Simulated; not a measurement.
# N4Al8C3, r2SCAN: a self-consistent calculation at fixed positions

Program: an electronic-structure code (development build), plane waves with its own PAW datasets. The cell is strained, with displaced atoms. It was generated, and needn't be a real material.

## Input

Lengths are in Å, energies in eV and positions fractional. Keys for the starting density, mixing and convergence are left out.

```yaml
crystal:
  lattice:
    - [3.244377, -0.00029, -0.000983]
    - [-1.62244, 2.809199, 0.000381]
    - [-0.00545, -1.87343, 18.541797]
  atoms:
    - { symbol: "N", position: [0.110665, 0.156122, 0.306494] }
    - { symbol: "N", position: [0.858232, 0.827018, 0.69965] }
    - { symbol: Al, position: [0.210975, 0.378781, 0.454931] }
    - { symbol: Al, position: [0.858655, 0.727902, 0.53977] }
    - { symbol: "N", position: [0.751406, 0.433569, 0.155841] }
    - { symbol: "N", position: [0.233628, 0.528994, 0.829325] }
    - { symbol: Al, position: [0.756165, 0.516823, 0.331001] }
    - { symbol: Al, position: [0.277558, 0.382452, 0.67257] }
    - { symbol: C, position: [0.809254, 0.67641, 0.427391] }
    - { symbol: C, position: [0.169373, 0.409402, 0.568637] }
    - { symbol: Al, position: [0.716419, 0.378172, 0.064641] }
    - { symbol: Al, position: [0.312495, 0.613987, 0.941637] }
    - { symbol: Al, position: [0.041227, 0.164619, 0.186136] }
    - { symbol: Al, position: [0.027771, 0.912268, 0.808844] }
    - { symbol: C, position: [0.979225, 0.028528, 0.993185] }
kpoints:
  mp_grid: { grid: [6, 6, 1], shift: [0.0, 0.5, 0.5] }
magnetization:
  spin_polarized: false
scf:
  occupations: { method: fermi_dirac }
  lower_state_search: "off"
hamiltonian:
  pseudopotentials: { kind: paw }
  xc: r2scan
basis:
  ecutwfc: 500
```

## Result

- Free energy: -6624.1187 eV per cell, -441.6079 eV per atom (its zero depends on the PAW datasets)
- Energy extrapolated to zero smearing: -6624.0775 eV per cell
- Valence electrons: 56
- k-points at the start of the run: 18
- Spin: not polarised

Electrons near each atom are the smooth valence density's integral over a sphere (radii in Å: N 1.02, Al 1.40, C 1.06). The spheres may overlap, only waves up to 11 Å⁻¹ are summed, and the values aren't ionic charges.

| Atom | Electrons |
|---|---|
| N 1 | 5.01 |
| N 2 | 5.15 |
| Al 3 | 3.43 |
| Al 4 | 3.37 |
| N 5 | 5.25 |
| N 6 | 5.13 |
| Al 7 | 3.42 |
| Al 8 | 3.49 |
| C 9 | 4.30 |
| C 10 | 4.15 |
| Al 11 | 2.97 |
| Al 12 | 2.56 |
| Al 13 | 2.95 |
| Al 14 | 3.36 |
| C 15 | 3.88 |

Long-wave Fourier components of the smooth valence density, as its integral over the cell times exp(-iG·r), in electrons:

| h k l | d, Å | Re | Im |
|---|---|---|---|
| 0 0 1 | 18.542 | -2.23 | 0.28 |
| 0 0 2 | 9.271 | -1.71 | 0.31 |
| 0 0 3 | 6.181 | -0.15 | -1.94 |
| 0 0 4 | 4.635 | -0.48 | -0.45 |
| 0 0 5 | 3.708 | 1.29 | 2.58 |
| 0 0 6 | 3.090 | 8.80 | 2.04 |
| 1 -1 0 | 2.806 | 9.12 | 1.76 |
| 1 0 0 | 2.806 | 10.3 | 0.90 |
| 0 1 -1 | 2.805 | 7.15 | -1.19 |
| 1 -1 1 | 2.795 | -9.49 | 0.19 |
| 1 0 -1 | 2.795 | -4.83 | 0.27 |
| 0 1 0 | 2.795 | -4.81 | -0.27 |
| 1 -1 -1 | 2.754 | 2.41 | -0.21 |
| 0 1 -2 | 2.753 | 1.25 | -0.83 |

This state isn't known to be the ground state.
